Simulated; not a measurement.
# TlS2Cr, r2SCAN +U: a self-consistent calculation at fixed positions

Program: an electronic-structure code (development build), plane waves with its own PAW datasets. The cell is a slab in vacuum. It was generated, and needn't be a real material.

## Input

Lengths are in Å, energies in eV and positions fractional. Keys for the starting density, mixing and convergence are left out.

```yaml
crystal:
  lattice:
    - [7.505692, 0.0, 0.0]
    - [0.781339, -3.536355, 0.0]
    - [0.0, 0.0, 9.997999]
  atoms:
    - { symbol: Tl, position: [0.46949, 0.652659, 0.102781] }
    - { symbol: S, position: [0.138343, 0.286752, 0.159622] }
    - { symbol: Cr, position: [0.970384, 0.858587, 0.039461] }
    - { symbol: S, position: [0.754306, 0.986209, 0.238833] }
kpoints:
  mp_grid: { grid: [3, 5, 1], shift: [0.5, 0.0, 0.0] }
magnetization:
  spin_polarized: true
scf:
  occupations: { method: fermi_dirac }
hamiltonian:
  pseudopotentials: { kind: paw }
  xc: r2scan
  hubbard: { projectors: atomic, sites: [{ species: Cr, l: d, u_eff: 3.95 }] }
basis:
  ecutwfc: 500
```

## Result

- Free energy: -16650.3133 eV per cell, -4162.5783 eV per atom (its zero depends on the PAW datasets)
- Energy extrapolated to zero smearing: -16650.2841 eV per cell
- Valence electrons: 39
- k-points at the start of the run: 8
- Spin: collinear
- Total spin moment of the cell: about 3.0 μB

Electrons near each atom are the smooth valence density's integral over a sphere (radii in Å: Tl 1.40, S 1.32, Cr 1.40). The spheres may overlap, only waves up to 11 Å⁻¹ are summed, and the values aren't ionic charges. The spin moments are the program's own, from other spheres that don't overlap.

| Atom | Electrons | Spin moment, μB |
|---|---|---|
| Tl 1 | 11.15 | -0.04 |
| S 2 | 5.16 | -0.49 |
| Cr 3 | 12.88 | 3.83 |
| S 4 | 5.01 | -0.70 |

Eigenvalues of the Hubbard occupation matrices (spin up; spin down):

- Cr 3 3d: 0.85 0.91 0.98 0.99 0.99; 0.05 0.05 0.05 0.11 0.11

Long-wave Fourier components of the smooth valence density, as its integral over the cell times exp(-iG·r), in electrons:

| h k l | d, Å | Re | Im |
|---|---|---|---|
| 0 0 1 | 9.998 | 25.9 | -21.0 |
| 1 0 0 | 7.329 | 4.97 | 1.44 |
| 1 0 1 | 5.911 | 6.08 | -0.72 |
| 1 0 -1 | 5.911 | 3.84 | -1.62 |
| 0 0 2 | 4.999 | 6.88 | -20.1 |
| 1 0 2 | 4.130 | 3.07 | -0.36 |
| 1 0 -2 | 4.130 | 8.65 | -2.39 |
| 2 0 0 | 3.664 | 13.3 | 3.56 |
| 0 1 0 | 3.536 | 4.36 | 11.5 |
| 1 1 0 | 3.494 | 7.40 | 5.18 |
| 2 0 1 | 3.441 | 14.6 | 1.11 |
| 2 0 -1 | 3.441 | 14.3 | 7.26 |
| 0 1 1 | 3.334 | 5.82 | 9.49 |
| 0 1 -1 | 3.334 | -1.00 | 12.2 |

This state isn't known to be the ground state.
